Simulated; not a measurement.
# YAl2Ge2, HSE06: a self-consistent calculation at fixed positions

Program: an electronic-structure code (development build), plane waves with its own PAW datasets. The cell is a known structure type with other elements put in, at an estimated volume. It was generated, and needn't be a real material.

## Input

Lengths are in Å, energies in eV and positions fractional. Keys for the starting density, mixing and convergence are left out.

```yaml
crystal:
  lattice:
    - [4.218193, 0.0, 0.0]
    - [-2.109097, 3.653067, 0.0]
    - [0.0, 0.0, 6.629869]
  atoms:
    - { symbol: "Y", position: [0.0, 0.0, 0.0] }
    - { symbol: Al, position: [0.3333, 0.6667, 0.6438] }
    - { symbol: Al, position: [0.6667, 0.3333, 0.3562] }
    - { symbol: Ge, position: [0.3333, 0.6667, 0.2585] }
    - { symbol: Ge, position: [0.6667, 0.3333, 0.7415] }
kpoints:
  mp_grid: { grid: [3, 3, 2], shift: [0, 0, 0] }
magnetization:
  spin_polarized: false
scf:
  occupations: { method: cold, width: 0.161 }
hamiltonian:
  pseudopotentials: { kind: paw }
  xc: hse06
basis:
  ecutwfc: 420
```

## Result

The hybrid ran on the mesh above. Its free energy and density were then corrected to a 5×5×3 mesh, by adding the change that a PBE run showed between the two meshes.

- Free energy: -13520.9606 eV per cell, -2704.1921 eV per atom (its zero depends on the PAW datasets)
- Valence electrons: 45
- k-points at the start of the run: 8
- Spin: not polarised

Electrons near each atom are the smooth valence density's integral over a sphere (radii in Å: Y 1.40, Al 1.40, Ge 1.40). The spheres may overlap, only waves up to 11 Å⁻¹ are summed, and the values aren't ionic charges.

| Atom | Electrons |
|---|---|
| Y 1 | 8.82 |
| Al 2 | 2.20 |
| Al 3 | 2.20 |
| Ge 4 | 13.35 |
| Ge 5 | 13.35 |

Long-wave Fourier components of the smooth valence density, as its integral over the cell times exp(-iG·r), in electrons:

| h k l | d, Å | Re | Im |
|---|---|---|---|
| 0 0 1 | 6.630 | 5.07 | 0.00 |
| 0 1 0 | 3.653 | -5.36 | 0.00 |
| 1 0 0 | 3.653 | -5.36 | 0.00 |
| 1 -1 0 | 3.653 | -5.38 | 0.00 |
| 0 0 2 | 3.315 | -15.1 | 0.00 |
| 0 1 1 | 3.200 | 23.1 | 0.00 |
| 0 1 -1 | 3.200 | -10.2 | 0.00 |
| 1 0 1 | 3.200 | -10.2 | 0.00 |
| 1 0 -1 | 3.200 | 23.1 | 0.00 |
| 1 -1 1 | 3.200 | 23.1 | 0.00 |
| 1 -1 -1 | 3.200 | -10.1 | 0.00 |
| 0 1 2 | 2.455 | 11.0 | 0.00 |
| 0 1 -2 | 2.455 | 14.0 | 0.00 |
| 1 0 2 | 2.455 | 14.0 | 0.00 |

This state isn't known to be the ground state.
